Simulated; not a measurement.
# B2O6Li2Cd2, PBE: a self-consistent calculation at fixed positions

Program: an electronic-structure code (development build), plane waves with its own PAW datasets. The cell is strained, with displaced atoms. It was generated, and needn't be a real material.

## Input

Lengths are in Å, energies in eV and positions fractional. Keys for the starting density, mixing and convergence are left out.

```yaml
crystal:
  lattice:
    - [1.904084, 4.035298, 2.590744]
    - [6.236633, -0.143672, -0.064629]
    - [0.018797, 0.136675, -5.230242]
  atoms:
    - { symbol: B, position: [0.200942, 0.73163, 0.918548] }
    - { symbol: B, position: [0.826575, 0.270738, 0.078855] }
    - { symbol: O, position: [0.403106, 0.810903, 0.905854] }
    - { symbol: O, position: [0.62868, 0.158368, 0.1194] }
    - { symbol: O, position: [0.272776, 0.72624, 0.251577] }
    - { symbol: O, position: [0.736435, 0.312825, 0.783] }
    - { symbol: Li, position: [0.449443, 0.323745, 0.38524] }
    - { symbol: Li, position: [0.564798, 0.649296, 0.638658] }
    - { symbol: Cd, position: [0.137562, 0.236512, 0.688856] }
    - { symbol: Cd, position: [0.855442, 0.794758, 0.267032] }
    - { symbol: O, position: [0.026717, 0.341675, 0.2935] }
    - { symbol: O, position: [0.992286, 0.664043, 0.7519] }
kpoints:
  mp_grid: { grid: [4, 3, 4], shift: [0.0, 0.5, 0.5] }
magnetization:
  spin_polarized: false
scf:
  occupations: { method: fermi_dirac }
  lower_state_search: "off"
hamiltonian:
  pseudopotentials: { kind: paw }
  xc: pbe
basis:
  ecutwfc: 420
```

## Result

- Free energy: -20640.9750 eV per cell, -1720.0812 eV per atom (its zero depends on the PAW datasets)
- Energy extrapolated to zero smearing: -20640.9750 eV per cell
- Valence electrons: 88
- k-points at the start of the run: 24
- Spin: not polarised

Electrons near each atom are the smooth valence density's integral over a sphere (radii in Å: B 1.15, O 0.95, Li 1.40, Cd 1.40). The spheres may overlap, only waves up to 11 Å⁻¹ are summed, and the values aren't ionic charges.

| Atom | Electrons |
|---|---|
| B 1 | 5.62 |
| B 2 | 5.14 |
| O 3 | 5.91 |
| O 4 | 5.78 |
| O 5 | 5.75 |
| O 6 | 5.88 |
| Li 7 | 3.41 |
| Li 8 | 3.92 |
| Cd 9 | 18.93 |
| Cd 10 | 18.91 |
| O 11 | 5.99 |
| O 12 | 5.98 |

Long-wave Fourier components of the smooth valence density, as its integral over the cell times exp(-iG·r), in electrons:

| h k l | d, Å | Re | Im |
|---|---|---|---|
| 0 1 0 | 5.713 | -0.59 | 0.30 |
| 0 0 1 | 4.479 | 0.32 | -1.44 |
| 1 0 -1 | 4.369 | -25.9 | 4.60 |
| 1 1 0 | 4.267 | -10.5 | 0.25 |
| 1 0 0 | 4.145 | 18.6 | 0.68 |
| 0 1 1 | 3.970 | 25.0 | 0.09 |
| 1 1 -1 | 3.888 | -14.1 | 3.41 |
| 0 1 -1 | 3.202 | -14.8 | 9.84 |
| 1 -1 -1 | 3.164 | -12.6 | -1.01 |
| 1 2 0 | 2.976 | -19.4 | 6.62 |
| 0 2 0 | 2.857 | -43.8 | 5.49 |
| 1 -1 0 | 2.854 | 3.43 | 3.48 |
| 0 2 1 | 2.689 | 11.4 | -1.10 |
| 1 2 -1 | 2.661 | 5.76 | -3.43 |

This state isn't known to be the ground state.
